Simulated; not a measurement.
# Os, r2SCAN: a self-consistent calculation at fixed positions

Program: an electronic-structure code (development build), plane waves with its own PAW datasets. The system is an isolated atom, molecule or cluster in a periodic box.

## Input

Lengths are in Å, energies in eV and positions fractional. Keys for the starting density, mixing and convergence are left out.

```yaml
crystal:
  lattice:
    - [8.202454, 0.0, 0.0]
    - [0.0, 8.561955, 0.0]
    - [0.0, 0.0, 8.41055]
  atoms:
    - { symbol: Os, position: [0.5, 0.5, 0.5], spin: 4.0 }
kpoints:
  mp_grid: { grid: [1, 1, 1], shift: [0.0, 0.0, 0.0] }
magnetization:
  spin_polarized: true
scf:
  occupations: { method: fermi_dirac }
hamiltonian:
  pseudopotentials: { kind: paw }
  xc: r2scan
basis:
  ecutwfc: 500
```

## Result

- Free energy: -11389.5380 eV per cell, -11389.5380 eV per atom (its zero depends on the PAW datasets)
- Energy extrapolated to zero smearing: -11389.5357 eV per cell
- Valence electrons: 16
- k-points at the start of the run: 1 (the crystal's symmetry wasn't imposed)
- Spin: collinear
- Total spin moment of the cell: about 4.0 μB

Electrons near each atom are the smooth valence density's integral over a sphere (radii in Å: Os 1.40). The spheres may overlap, only waves up to 11 Å⁻¹ are summed, and the values aren't ionic charges. The spin moments are the program's own, from other spheres that don't overlap.

| Atom | Electrons | Spin moment, μB |
|---|---|---|
| Os 1 | 14.07 | 4.01 |

Long-wave Fourier components of the smooth valence density, as its integral over the cell times exp(-iG·r), in electrons:

| h k l | d, Å | Re | Im |
|---|---|---|---|
| 0 1 0 | 8.562 | -14.8 | 0.00 |
| 0 0 1 | 8.411 | -14.7 | 0.00 |
| 1 0 0 | 8.203 | -14.5 | 0.00 |
| 0 1 1 | 6.000 | 13.5 | 0.00 |
| 0 1 -1 | 6.000 | 13.8 | 0.00 |
| 1 1 0 | 5.923 | 13.5 | 0.00 |
| 1 -1 0 | 5.923 | 13.5 | 0.00 |
| 1 0 1 | 5.872 | 13.4 | 0.00 |
| 1 0 -1 | 5.872 | 13.4 | 0.00 |
| 1 1 1 | 4.843 | -12.4 | 0.00 |
| 1 1 -1 | 4.843 | -12.7 | 0.00 |
| 1 -1 1 | 4.843 | -12.6 | 0.00 |
| 1 -1 -1 | 4.843 | -12.4 | 0.00 |
| 0 2 0 | 4.281 | 11.9 | 0.00 |

This state isn't known to be the ground state.
